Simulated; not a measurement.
# TmO6PbBa2, r2SCAN: a self-consistent calculation at fixed positions

Program: an electronic-structure code (development build), plane waves with its own PAW datasets. The cell is a slab in vacuum. It was generated, and needn't be a real material.

## Input

Lengths are in Å, energies in eV and positions fractional. Keys for the starting density, mixing and convergence are left out.

```yaml
crystal:
  lattice:
    - [6.204331, 0.0, 0.0]
    - [0.004281, 6.257705, 0.0]
    - [0.0, 0.0, 13.052596]
  atoms:
    - { symbol: Tm, position: [0.366059, 0.610213, 0.077793] }
    - { symbol: O, position: [0.145331, 0.371201, 0.079664] }
    - { symbol: O, position: [0.616684, 0.381594, 0.084939] }
    - { symbol: O, position: [0.639949, 0.884748, 0.087409] }
    - { symbol: O, position: [0.11236, 0.879021, 0.090539] }
    - { symbol: O, position: [0.8558, 0.12549, 0.25944] }
    - { symbol: O, position: [0.37765, 0.636992, 0.254081] }
    - { symbol: Pb, position: [0.896619, 0.148839, 0.080602] }
    - { symbol: Ba, position: [0.88691, 0.625989, 0.253455] }
    - { symbol: Ba, position: [0.388281, 0.120904, 0.260288] }
kpoints:
  mp_grid: { grid: [3, 3, 1], shift: [0.5, 0.0, 0.0] }
magnetization:
  spin_polarized: false
scf:
  occupations: { method: fermi_dirac }
  lower_state_search: standard
hamiltonian:
  pseudopotentials: { kind: paw }
  xc: r2scan
basis:
  ecutwfc: 500
```

## Result

- Free energy: -40185.0240 eV per cell, -4018.5024 eV per atom (its zero depends on the PAW datasets)
- Energy extrapolated to zero smearing: -40184.7966 eV per cell
- Valence electrons: 93
- k-points at the start of the run: 5
- Spin: not polarised

Electrons near each atom are the smooth valence density's integral over a sphere (radii in Å: Tm 1.40, O 0.95, Pb 1.40, Ba 1.40). The spheres may overlap, only waves up to 11 Å⁻¹ are summed, and the values aren't ionic charges.

| Atom | Electrons |
|---|---|
| Tm 1 | 20.99 |
| O 2 | 5.68 |
| O 3 | 5.57 |
| O 4 | 5.46 |
| O 5 | 5.55 |
| O 6 | 5.50 |
| O 7 | 5.51 |
| Pb 8 | 11.98 |
| Ba 9 | 7.26 |
| Ba 10 | 7.25 |

Long-wave Fourier components of the smooth valence density, as its integral over the cell times exp(-iG·r), in electrons:

| h k l | d, Å | Re | Im |
|---|---|---|---|
| 0 0 1 | 13.053 | 50.9 | -59.8 |
| 0 0 2 | 6.526 | 1.93 | -45.4 |
| 0 1 0 | 6.258 | -8.02 | 3.88 |
| 1 0 0 | 6.204 | -5.07 | -7.55 |
| 0 1 1 | 5.643 | -5.75 | 6.42 |
| 0 1 -1 | 5.643 | -10.3 | 0.16 |
| 1 0 1 | 5.604 | -6.94 | -4.58 |
| 1 0 -1 | 5.604 | -0.81 | -9.82 |
| 0 1 2 | 4.517 | -1.95 | 8.25 |
| 0 1 -2 | 4.517 | -9.42 | -5.80 |
| 1 0 2 | 4.497 | -8.51 | -1.77 |
| 1 0 -2 | 4.497 | 4.24 | -8.70 |
| 1 1 0 | 4.407 | 27.6 | 2.68 |
| 1 -1 0 | 4.404 | 0.61 | 28.0 |

This state isn't known to be the ground state.
